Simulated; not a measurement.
# Mn2Sn2, LDA with spin-orbit coupling: a self-consistent calculation at fixed positions

Program: an electronic-structure code (development build), plane waves with its own PAW datasets. The cell is a known structure type with other elements put in, at an estimated volume. It was generated, and needn't be a real material.

## Input

Lengths are in Å, energies in eV and positions fractional. Keys for the starting density, mixing and convergence are left out.

```yaml
crystal:
  lattice:
    - [4.167335, 0.0, 0.0]
    - [-2.083667, 3.609021, 0.0]
    - [0.0, 0.0, 5.058488]
  atoms:
    - { symbol: Mn, position: [0.0, 0.0, 0.0], spin: 3.13, spin_axis: [0.27804, -0.88256, -0.37918] }
    - { symbol: Mn, position: [0.0, 0.0, 0.5], spin: 3.13, spin_axis: [0.26196, -0.31469, 0.91233] }
    - { symbol: Sn, position: [0.33333, 0.66667, 0.25] }
    - { symbol: Sn, position: [0.66666, 0.33333, 0.75] }
kpoints:
  mp_grid: { grid: [5, 5, 4], shift: [0.0, 0.0, 0.0] }
magnetization:
  noncollinear: true
  spin_orbit: true
scf:
  occupations: { method: fermi_dirac }
hamiltonian:
  pseudopotentials: { kind: paw_fr }
  xc: lda
basis:
  ecutwfc: 420
```

## Result

The moments were held by a constraint that the input above leaves out: spin_locking {"lock_directions": true}.

- Free energy: -19444.8563 eV per cell, -4861.2141 eV per atom (its zero depends on the PAW datasets)
- Energy extrapolated to zero smearing: -19444.7964 eV per cell
- Valence electrons: 58
- k-points at the start of the run: 51
- Spin: spinor wavefunctions
- Total spin moment of the cell: about (1.4, -3.2, 1.4) μB

Electrons near each atom are the smooth valence density's integral over a sphere (radii in Å: Mn 1.40, Sn 1.40). The spheres may overlap, only waves up to 11 Å⁻¹ are summed, and the values aren't ionic charges. The spin moments are the program's own, under a smooth weight round each atom that overlaps its neighbours', so an atom can show some of a neighbour's spin and they needn't add up to the total.

| Atom | Electrons | Spin moment (x, y, z), μB |
|---|---|---|
| Mn 1 | 14.58 | 0.71, -2.24, -0.95 |
| Mn 2 | 14.58 | 0.67, -0.81, 2.31 |
| Sn 3 | 12.43 | -0.01, 0.03, -0.01 |
| Sn 4 | 12.43 | -0.01, 0.03, -0.01 |

Long-wave Fourier components of the smooth valence density, as its integral over the cell times exp(-iG·r), in electrons:

| h k l | d, Å | Re | Im |
|---|---|---|---|
| 0 1 0 | 3.609 | 13.6 | 0.00 |
| 1 0 0 | 3.609 | 13.6 | 0.00 |
| 1 -1 0 | 3.609 | 13.6 | 0.00 |
| 0 1 1 | 2.938 | 13.8 | 0.00 |
| 0 1 -1 | 2.938 | -13.8 | 0.00 |
| 1 0 1 | 2.938 | -13.8 | 0.00 |
| 1 0 -1 | 2.938 | 13.8 | 0.00 |
| 1 -1 1 | 2.938 | 13.8 | 0.00 |
| 1 -1 -1 | 2.938 | -13.8 | 0.00 |
| 0 0 2 | 2.529 | 4.35 | 0.00 |
| 1 1 0 | 2.084 | 26.6 | 0.00 |
| 1 -2 0 | 2.084 | 26.6 | 0.00 |
| 2 -1 0 | 2.084 | 26.6 | 0.00 |
| 0 1 2 | 2.071 | 20.9 | 0.00 |
